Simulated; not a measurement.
# Ag8S4, PBE: a self-consistent calculation at fixed positions

Program: an electronic-structure code (development build), plane waves with its own PAW datasets. The cell matches entry 9011414 of the Crystallography Open Database, at 0.973 times its volume per atom.

## Input

Lengths are in Å, energies in eV and positions fractional. Keys for the starting density, mixing and convergence are left out.

```yaml
crystal:
  lattice:
    - [4.192066, 0.0, 0.0]
    - [0.0, 6.848033, 0.0]
    - [-1.298014, 0.0, 7.690658]
  atoms:
    - { symbol: Ag, position: [0.758, 0.015, 0.305] }
    - { symbol: Ag, position: [0.742, 0.515, 0.195] }
    - { symbol: Ag, position: [0.242, 0.985, 0.695] }
    - { symbol: Ag, position: [0.258, 0.485, 0.805] }
    - { symbol: Ag, position: [0.285, 0.32, 0.435] }
    - { symbol: Ag, position: [0.215, 0.82, 0.065] }
    - { symbol: Ag, position: [0.715, 0.68, 0.565] }
    - { symbol: Ag, position: [0.785, 0.18, 0.935] }
    - { symbol: S, position: [0.359, 0.239, 0.134] }
    - { symbol: S, position: [0.141, 0.739, 0.366] }
    - { symbol: S, position: [0.641, 0.761, 0.866] }
    - { symbol: S, position: [0.859, 0.261, 0.634] }
kpoints:
  mp_grid: { grid: [4, 3, 3], shift: [0.0, 0.0, 0.5] }
magnetization:
  spin_polarized: false
scf:
  occupations: { method: fermi_dirac }
  lower_state_search: "off"
hamiltonian:
  pseudopotentials: { kind: paw }
  xc: pbe
basis:
  ecutwfc: 420
```

## Result

- Free energy: -64332.7229 eV per cell, -5361.0602 eV per atom (its zero depends on the PAW datasets)
- Energy extrapolated to zero smearing: -64332.7213 eV per cell
- Valence electrons: 176
- k-points at the start of the run: 14
- Spin: not polarised

Electrons near each atom are the smooth valence density's integral over a sphere (radii in Å: Ag 1.40, S 1.32). The spheres may overlap, only waves up to 11 Å⁻¹ are summed, and the values aren't ionic charges.

| Atom | Electrons |
|---|---|
| Ag 1 | 18.03 |
| Ag 2 | 18.03 |
| Ag 3 | 18.03 |
| Ag 4 | 18.03 |
| Ag 5 | 18.04 |
| Ag 6 | 18.04 |
| Ag 7 | 18.04 |
| Ag 8 | 18.04 |
| S 9 | 5.38 |
| S 10 | 5.38 |
| S 11 | 5.38 |
| S 12 | 5.38 |

Long-wave Fourier components of the smooth valence density, as its integral over the cell times exp(-iG·r), in electrons:

| h k l | d, Å | Re | Im |
|---|---|---|---|
| 0 1 1 | 5.114 | 4.32 | 0.00 |
| 0 1 -1 | 5.114 | 4.32 | 0.00 |
| 1 0 -1 | 3.924 | -19.4 | 0.00 |
| 0 0 2 | 3.845 | -6.73 | 0.00 |
| 1 1 0 | 3.539 | 7.40 | 0.00 |
| 1 -1 0 | 3.539 | 7.40 | 0.00 |
| 0 2 0 | 3.424 | 6.37 | 0.00 |
| 1 0 1 | 3.412 | 27.6 | 0.00 |
| 1 1 -1 | 3.404 | 26.2 | 0.00 |
| 1 -1 -1 | 3.404 | -26.2 | 0.00 |
| 0 1 2 | 3.353 | 26.9 | 0.00 |
| 0 1 -2 | 3.353 | -26.9 | 0.00 |
| 0 2 1 | 3.128 | 5.63 | 0.00 |
| 0 2 -1 | 3.128 | -5.63 | 0.00 |

This state isn't known to be the ground state.
